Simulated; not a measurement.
# Pb23Pt8, r2SCAN: a self-consistent calculation at fixed positions

Program: an electronic-structure code (development build), plane waves with its own PAW datasets. The cell is a crystal's, with a point defect. It was generated, and needn't be a real material.

## Input

Lengths are in Å, energies in eV and positions fractional. Keys for the starting density, mixing and convergence are left out.

```yaml
crystal:
  lattice:
    - [9.391156, -0.051916, -0.041328]
    - [-0.051916, 9.378603, -0.032918]
    - [-0.041328, -0.032918, 9.162941]
  atoms:
    - { symbol: Pb, position: [0.497527, 0.254724, 0.239154] }
    - { symbol: Pb, position: [0.502064, 0.754581, 0.242504] }
    - { symbol: Pb, position: [0.010035, 0.246307, 0.737621] }
    - { symbol: Pb, position: [0.000323, 0.747564, 0.25155] }
    - { symbol: Pb, position: [0.00405, 0.745747, 0.740273] }
    - { symbol: Pb, position: [0.499569, 0.253298, 0.750106] }
    - { symbol: Pb, position: [0.500454, 0.748712, 0.742167] }
    - { symbol: Pb, position: [0.253677, 0.993887, 0.250763] }
    - { symbol: Pb, position: [0.252169, 0.491046, 0.256629] }
    - { symbol: Pb, position: [0.766182, 0.004672, 0.249621] }
    - { symbol: Pb, position: [0.755495, 0.995706, 0.754872] }
    - { symbol: Pb, position: [0.739794, 0.495554, 0.265868] }
    - { symbol: Pb, position: [0.750979, 0.500495, 0.755821] }
    - { symbol: Pb, position: [0.264955, 0.997352, 0.743579] }
    - { symbol: Pb, position: [0.244976, 0.50677, 0.746059] }
    - { symbol: Pb, position: [0.245521, 0.25208, 0.006018] }
    - { symbol: Pb, position: [0.25064, 0.753655, 0.996702] }
    - { symbol: Pb, position: [0.752747, 0.251865, 0.984748] }
    - { symbol: Pb, position: [0.749837, 0.247903, 0.503608] }
    - { symbol: Pb, position: [0.746688, 0.744826, 0.001316] }
    - { symbol: Pb, position: [0.73697, 0.748328, 0.501673] }
    - { symbol: Pb, position: [0.256663, 0.242379, 0.509015] }
    - { symbol: Pb, position: [0.250159, 0.740697, 0.492943] }
    - { symbol: Pt, position: [0.0109, 0.996236, 0.99581] }
    - { symbol: Pt, position: [0.00674, 0.49527, 0.999664] }
    - { symbol: Pt, position: [0.49858, 0.996615, 0.991292] }
    - { symbol: Pt, position: [0.506312, 0.000964, 0.497343] }
    - { symbol: Pt, position: [0.502562, 0.503212, 0.000855] }
    - { symbol: Pt, position: [0.490336, 0.498253, 0.498275] }
    - { symbol: Pt, position: [0.988528, 0.992659, 0.489149] }
    - { symbol: Pt, position: [0.000759, 0.50026, 0.502635] }
kpoints:
  mp_grid: { grid: [2, 2, 2], shift: [0.5, 0.0, 0.0] }
magnetization:
  spin_polarized: false
scf:
  occupations: { method: fermi_dirac }
  lower_state_search: "off"
hamiltonian:
  pseudopotentials: { kind: paw }
  xc: r2scan
basis:
  ecutwfc: 500
```

## Result

- Free energy: -374469.1011 eV per cell, -12079.6484 eV per atom (its zero depends on the PAW datasets)
- Energy extrapolated to zero smearing: -374468.8111 eV per cell
- Valence electrons: 466
- k-points at the start of the run: 4
- Spin: not polarised

Electrons near each atom are the smooth valence density's integral over a sphere (radii in Å: Pb 1.40, Pt 1.40). The spheres may overlap, only waves up to 11 Å⁻¹ are summed, and the values aren't ionic charges.

| Atom | Electrons |
|---|---|
| Pb 1 | 12.02 |
| Pb 2 | 12.01 |
| Pb 3 | 12.01 |
| Pb 4 | 12.00 |
| Pb 5 | 11.98 |
| Pb 6 | 12.02 |
| Pb 7 | 12.03 |
| Pb 8 | 11.98 |
| Pb 9 | 11.98 |
| Pb 10 | 11.96 |
| Pb 11 | 12.00 |
| Pb 12 | 11.98 |
| Pb 13 | 12.01 |
| Pb 14 | 12.01 |
| Pb 15 | 12.02 |
| Pb 16 | 11.97 |
| Pb 17 | 12.00 |
| Pb 18 | 11.98 |
| Pb 19 | 11.98 |
| Pb 20 | 12.00 |
| Pb 21 | 12.02 |
| Pb 22 | 12.00 |
| Pb 23 | 12.03 |
| Pt 24 | 16.77 |
| Pt 25 | 16.76 |
| Pt 26 | 16.79 |
| Pt 27 | 16.79 |
| Pt 28 | 16.79 |
| Pt 29 | 16.81 |
| Pt 30 | 16.79 |
| Pt 31 | 16.79 |

Long-wave Fourier components of the smooth valence density, as its integral over the cell times exp(-iG·r), in electrons:

| h k l | d, Å | Re | Im |
|---|---|---|---|
| 1 0 0 | 9.390 | -14.6 | -2.25 |
| 0 1 0 | 9.378 | -1.17 | 14.2 |
| 0 0 1 | 9.162 | -2.89 | 14.4 |
| 1 -1 0 | 6.673 | 0.74 | -9.45 |
| 1 1 0 | 6.599 | 0.70 | 12.5 |
| 1 0 -1 | 6.588 | -0.11 | -12.2 |
| 0 1 -1 | 6.577 | -10.8 | -0.29 |
| 0 1 1 | 6.530 | 13.0 | -0.90 |
| 1 0 1 | 6.529 | -1.24 | 9.39 |
| 1 -1 -1 | 5.397 | 11.1 | 2.44 |
| 1 -1 1 | 5.391 | -10.8 | -6.90 |
| 1 1 -1 | 5.384 | -11.3 | -1.00 |
| 1 1 1 | 5.326 | 11.4 | -8.19 |
| 2 0 0 | 4.695 | 22.7 | -0.43 |

This state isn't known to be the ground state.
